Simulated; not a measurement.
# CsH, PBE: a self-consistent calculation at fixed positions

Program: an electronic-structure code (development build), plane waves with its own PAW datasets. The cell is a slab in vacuum. It was generated, and needn't be a real material.

## Input

Lengths are in Å, energies in eV and positions fractional. Keys for the starting density, mixing and convergence are left out.

```yaml
crystal:
  lattice:
    - [4.48744, 0.0, 0.0]
    - [2.258798, -3.857892, 0.0]
    - [0.0, 0.0, 11.757294]
  atoms:
    - { symbol: Cs, position: [0.259206, 0.225938, 0.234311] }
    - { symbol: H, position: [0.591526, 0.57695, 0.081458] }
kpoints:
  mp_grid: { grid: [5, 5, 1], shift: [0.5, 0.5, 0.0] }
magnetization:
  spin_polarized: false
scf:
  occupations: { method: fermi_dirac }
  lower_state_search: "off"
hamiltonian:
  pseudopotentials: { kind: paw }
  xc: pbe
basis:
  ecutwfc: 420
```

## Result

- Free energy: -5685.9056 eV per cell, -2842.9528 eV per atom (its zero depends on the PAW datasets)
- Energy extrapolated to zero smearing: -5685.9039 eV per cell
- Valence electrons: 10
- k-points at the start of the run: 13
- Spin: not polarised

Electrons near each atom are the smooth valence density's integral over a sphere (radii in Å: Cs 1.40, H 0.66). The spheres may overlap, only waves up to 11 Å⁻¹ are summed, and the values aren't ionic charges.

| Atom | Electrons |
|---|---|
| Cs 1 | 6.67 |
| H 2 | 0.55 |

Long-wave Fourier components of the smooth valence density, as its integral over the cell times exp(-iG·r), in electrons:

| h k l | d, Å | Re | Im |
|---|---|---|---|
| 0 0 1 | 11.757 | 1.96 | -8.61 |
| 0 0 2 | 5.879 | -5.76 | -2.25 |
| 0 0 3 | 3.919 | -1.29 | 3.49 |
| 1 1 0 | 3.886 | -4.00 | -1.31 |
| 1 0 0 | 3.873 | -1.12 | -3.93 |
| 0 1 0 | 3.858 | -0.24 | -3.95 |
| 1 1 1 | 3.689 | -0.80 | 3.19 |
| 1 1 -1 | 3.689 | 0.89 | -4.70 |
| 1 0 1 | 3.678 | -4.63 | 0.77 |
| 1 0 -1 | 3.678 | 3.20 | -0.59 |
| 0 1 1 | 3.666 | -4.57 | -0.13 |
| 0 1 -1 | 3.666 | 3.22 | 0.19 |
| 1 1 2 | 3.242 | 2.87 | 0.22 |
| 1 1 -2 | 3.242 | 4.33 | -0.21 |

This state isn't known to be the ground state.
